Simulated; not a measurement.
# S4Cu2Al2, PBEsol: a self-consistent calculation at fixed positions

Program: an electronic-structure code (development build), plane waves with its own PAW datasets. The cell is a known structure type with other elements put in, then strained and with its atoms displaced. It was generated, and needn't be a real material.

## Input

Lengths are in Å, energies in eV and positions fractional. Keys for the starting density, mixing and convergence are left out.

```yaml
crystal:
  lattice:
    - [-0.017954, 5.487887, 0.005843]
    - [5.415621, -0.017954, 0.003583]
    - [2.695295, 2.729196, -5.26538]
  atoms:
    - { symbol: S, position: [0.385614, 0.378343, 0.7421] }
    - { symbol: S, position: [0.623329, 0.127389, 0.266394] }
    - { symbol: S, position: [0.861305, 0.871001, 0.764969] }
    - { symbol: S, position: [0.106611, 0.612781, 0.269848] }
    - { symbol: Cu, position: [0.001791, 0.015282, 0.003061] }
    - { symbol: Cu, position: [0.777449, 0.258243, 0.492068] }
    - { symbol: Al, position: [0.51194, 0.488879, 0.996864] }
    - { symbol: Al, position: [0.262635, 0.751815, 0.497365] }
kpoints:
  mp_grid: { grid: [4, 4, 4], shift: [0.5, 0.0, 0.5] }
magnetization:
  spin_polarized: false
scf:
  occupations: { method: methfessel_paxton, width: 0.0231 }
  lower_state_search: "off"
hamiltonian:
  pseudopotentials: { kind: paw }
  xc: pbesol
basis:
  ecutwfc: 420
```

## Result

- Free energy: -17772.2780 eV per cell, -2221.5348 eV per atom (its zero depends on the PAW datasets)
- Energy extrapolated to zero smearing: -17772.2780 eV per cell
- Valence electrons: 68
- k-points at the start of the run: 32
- Spin: not polarised

Electrons near each atom are the smooth valence density's integral over a sphere (radii in Å: S 1.32, Cu 1.40, Al 1.40). The spheres may overlap, only waves up to 11 Å⁻¹ are summed, and the values aren't ionic charges.

| Atom | Electrons |
|---|---|
| S 1 | 5.46 |
| S 2 | 5.48 |
| S 3 | 5.43 |
| S 4 | 5.49 |
| Cu 5 | 18.63 |
| Cu 6 | 18.91 |
| Al 7 | 2.23 |
| Al 8 | 2.22 |

Long-wave Fourier components of the smooth valence density, as the integral over the cell of the density times exp(-iG·r), in electrons:

| h k l | d, Å | Re | Im |
|---|---|---|---|
| 0 0 1 | 5.270 | -0.82 | -1.15 |
| 1 0 0 | 4.872 | 18.1 | 16.0 |
| 1 0 1 | 4.863 | 13.7 | -16.1 |
| 0 1 0 | 4.819 | 14.1 | -17.3 |
| 0 1 1 | 4.814 | 15.5 | 13.9 |
| 1 -1 0 | 3.867 | 0.07 | 3.04 |
| 1 1 1 | 3.842 | 0.12 | 0.76 |
| 1 -1 -1 | 3.119 | 31.3 | -12.2 |
| 1 -1 1 | 3.117 | 31.1 | 11.0 |
| 1 1 0 | 3.108 | 29.5 | 6.15 |
| 1 1 2 | 3.101 | 29.3 | -15.1 |
| 1 0 -1 | 2.962 | 11.2 | -12.8 |
| 1 0 2 | 2.956 | 14.8 | 13.5 |
| 0 1 -1 | 2.949 | 16.1 | 13.1 |

This state isn't known to be the ground state.
